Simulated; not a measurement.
# Eu2N2, r2SCAN: a self-consistent calculation at fixed positions

Program: an electronic-structure code (development build), plane waves with its own PAW datasets. The cell is a known structure type with other elements put in, at an estimated volume. It was generated, and needn't be a real material.

## Input

Lengths are in Å, energies in eV and positions fractional. Keys for the starting density, mixing and convergence are left out.

```yaml
crystal:
  lattice:
    - [2.48306581, 2.48306581, 0.0]
    - [-2.48306581, 2.48306581, 0.0]
    - [0.0, 0.0, 4.96613162]
  atoms:
    - { symbol: Eu, position: [0.0, 0.0, 0.0], spin: 6.0 }
    - { symbol: Eu, position: [0.5, 0.5, 0.5], spin: 6.0 }
    - { symbol: "N", position: [0.0, 0.0, 0.5] }
    - { symbol: "N", position: [0.5, 0.5, 0.0] }
kpoints:
  mp_grid: { grid: [5, 5, 4], shift: [0.5, 0.5, 0.0] }
magnetization:
  spin_polarized: true
scf:
  occupations: { method: fermi_dirac, width: 0.0435 }
hamiltonian:
  pseudopotentials: { kind: paw }
  xc: r2scan
basis:
  ecutwfc: 500
```

## Result

- Free energy: -18334.4276 eV per cell, -4583.6069 eV per atom (its zero depends on the PAW datasets)
- Energy extrapolated to zero smearing: -18334.4130 eV per cell
- Valence electrons: 44
- k-points at the start of the run: 51 (the crystal's symmetry wasn't imposed)
- Spin: collinear
- Total spin moment of the cell: about 12.0 μB

Electrons near each atom are the smooth valence density's integral over a sphere (radii in Å: Eu 1.40, N 1.02). The spheres may overlap, only waves up to 11 Å⁻¹ are summed, and the values aren't ionic charges. The spin moments are the program's own, from other spheres that don't overlap.

| Atom | Electrons | Spin moment, μB |
|---|---|---|
| Eu 1 | 14.89 | 6.19 |
| Eu 2 | 14.89 | 6.18 |
| N 3 | 4.83 | -0.43 |
| N 4 | 4.83 | -0.41 |

Long-wave Fourier components of the smooth valence density, as its integral over the cell times exp(-iG·r), in electrons:

| h k l | d, Å | Re | Im |
|---|---|---|---|
| 0 1 1 | 2.867 | 11.7 | 0.00 |
| 0 1 -1 | 2.867 | 11.7 | 0.00 |
| 1 0 1 | 2.867 | 11.7 | 0.00 |
| 1 0 -1 | 2.867 | 11.7 | 0.00 |
| 0 0 2 | 2.483 | 21.8 | 0.00 |
| 1 1 0 | 2.483 | 21.8 | 0.00 |
| 1 -1 0 | 2.483 | 21.8 | 0.00 |
| 0 2 0 | 1.756 | 12.2 | 0.00 |
| 1 1 2 | 1.756 | 12.3 | 0.00 |
| 1 1 -2 | 1.756 | 12.3 | 0.00 |
| 1 -1 2 | 1.756 | 12.3 | 0.00 |
| 1 -1 -2 | 1.756 | 12.3 | 0.00 |
| 2 0 0 | 1.756 | 12.2 | 0.00 |
| 0 0 3 | 1.655 | -0.03 | 0.00 |

This state isn't known to be the ground state.
